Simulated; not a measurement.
# Se4Mo2, RPBE with spin-orbit coupling: a self-consistent calculation at fixed positions

Program: an electronic-structure code (development build), plane waves with its own PAW datasets. The cell is strained, with displaced atoms. It was generated, and needn't be a real material.

## Input

Lengths are in Å, energies in eV and positions fractional. Keys for the starting density, mixing and convergence are left out.

```yaml
crystal:
  lattice:
    - [4.840923, 2.735334, -0.002474]
    - [-1.651098, 2.800211, -0.019613]
    - [-1.615542, 0.909462, 6.251391]
  atoms:
    - { symbol: Se, position: [0.376412, 0.858483, 0.239614] }
    - { symbol: Se, position: [0.868131, 0.360517, 0.248221] }
    - { symbol: Mo, position: [0.183725, 0.497855, 0.010913], spin: 2, spin_axis: [-0.24776, 0.13948, 0.95873] }
    - { symbol: Mo, position: [0.65404, 0.980544, 0.00026], spin: 2, spin_axis: [-0.24776, 0.13948, 0.95873] }
    - { symbol: Se, position: [0.290559, 0.137727, 0.749465] }
    - { symbol: Se, position: [0.786355, 0.628497, 0.751633] }
kpoints:
  mp_grid: { grid: [4, 6, 3], shift: [0.5, 0.0, 0.0] }
magnetization:
  noncollinear: true
  spin_orbit: true
scf:
  occupations: { method: fermi_dirac }
hamiltonian:
  pseudopotentials: { kind: paw_fr }
  xc: rpbe
total_charge: 1
basis:
  ecutwfc: 420
```

## Result

- Free energy: -31844.8125 eV per cell, -5307.4688 eV per atom (its zero depends on the PAW datasets)
- Energy extrapolated to zero smearing: -31844.7677 eV per cell
- Valence electrons: 91
- k-points at the start of the run: 72
- Spin: spinor wavefunctions, with every site's spin moment under 0.01 μB

Electrons near each atom are the smooth valence density's integral over a sphere (radii in Å: Se 1.40, Mo 1.40). The spheres may overlap, only waves up to 11 Å⁻¹ are summed, and the values aren't ionic charges.

| Atom | Electrons |
|---|---|
| Se 1 | 15.53 |
| Se 2 | 15.22 |
| Mo 3 | 13.08 |
| Mo 4 | 13.09 |
| Se 5 | 15.26 |
| Se 6 | 15.17 |

Long-wave Fourier components of the smooth valence density, as its integral over the cell times exp(-iG·r), in electrons:

| h k l | d, Å | Re | Im |
|---|---|---|---|
| 0 0 1 | 6.260 | 25.1 | -0.80 |
| 1 0 0 | 5.499 | -2.76 | -0.43 |
| 1 0 -1 | 4.471 | -1.98 | -1.11 |
| 1 0 1 | 3.859 | -2.25 | -1.30 |
| 0 1 0 | 3.155 | -0.66 | 0.54 |
| 0 1 1 | 3.136 | 0.72 | 1.66 |
| 0 0 2 | 3.130 | -28.4 | -2.69 |
| 1 0 -2 | 2.911 | 1.33 | -1.62 |
| 1 -1 -1 | 2.793 | -26.2 | -19.5 |
| 1 1 0 | 2.758 | -23.4 | -18.5 |
| 2 0 0 | 2.749 | -26.1 | 18.2 |
| 1 -1 0 | 2.716 | -14.8 | -2.72 |
| 2 0 -1 | 2.666 | -17.3 | 6.25 |
| 1 1 1 | 2.661 | -17.2 | -9.36 |

This state isn't known to be the ground state.
